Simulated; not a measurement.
# ScNi2Ga, r2SCANh: a self-consistent calculation at fixed positions

Program: an electronic-structure code (development build), plane waves with its own PAW datasets. The cell is a known structure type with other elements put in, at an estimated volume. It was generated, and needn't be a real material.

## Input

Lengths are in Å, energies in eV and positions fractional. Keys for the starting density, mixing and convergence are left out.

```yaml
crystal:
  lattice:
    - [0.0, 2.978614, 2.978614]
    - [2.978614, 0.0, 2.978614]
    - [2.978614, 2.978614, 0.0]
  atoms:
    - { symbol: Sc, position: [0.5, 0.5, 0.5] }
    - { symbol: Ni, position: [0.25, 0.25, 0.25] }
    - { symbol: Ni, position: [0.75, 0.75, 0.75] }
    - { symbol: Ga, position: [0.0, 0.0, 0.0] }
kpoints:
  mp_grid: { grid: [3, 3, 3], shift: [0, 0, 0] }
magnetization:
  spin_polarized: false
scf:
  occupations: { method: fermi_dirac }
hamiltonian:
  pseudopotentials: { kind: paw }
  xc: r2scanh
basis:
  ecutwfc: 500
```

## Result

The hybrid ran on the mesh above. Its free energy and density were then corrected to a 5×5×5 mesh, by adding the change that an r2SCAN run showed between the two meshes.

- Free energy: -17620.4062 eV per cell, -4405.1015 eV per atom (its zero depends on the PAW datasets)
- Valence electrons: 60
- k-points at the start of the run: 4
- Spin: not polarised

Electrons near each atom are the smooth valence density's integral over a sphere (radii in Å: Sc 1.40, Ni 1.38, Ga 1.40). The spheres may overlap, only waves up to 11 Å⁻¹ are summed, and the values aren't ionic charges.

| Atom | Electrons |
|---|---|
| Sc 1 | 9.90 |
| Ni 2 | 17.94 |
| Ni 3 | 17.94 |
| Ga 4 | 12.49 |

Long-wave Fourier components of the smooth valence density, as its integral over the cell times exp(-iG·r), in electrons:

| h k l | d, Å | Re | Im |
|---|---|---|---|
| 1 1 1 | 3.439 | 2.73 | 0.00 |
| 0 1 0 | 3.439 | 2.73 | 0.00 |
| 1 0 0 | 3.439 | 2.73 | 0.00 |
| 0 0 1 | 3.439 | 2.73 | 0.00 |
| 0 1 1 | 2.979 | -11.9 | 0.00 |
| 1 0 1 | 2.979 | -11.9 | 0.00 |
| 1 1 0 | 2.979 | -11.9 | 0.00 |
| 0 1 -1 | 2.106 | 33.4 | 0.00 |
| 1 0 -1 | 2.106 | 33.4 | 0.00 |
| 1 1 2 | 2.106 | 33.4 | 0.00 |
| 1 2 1 | 2.106 | 33.4 | 0.00 |
| 1 -1 0 | 2.106 | 33.4 | 0.00 |
| 2 1 1 | 2.106 | 33.4 | 0.00 |
| 1 2 2 | 1.796 | 2.90 | 0.00 |

This state isn't known to be the ground state.
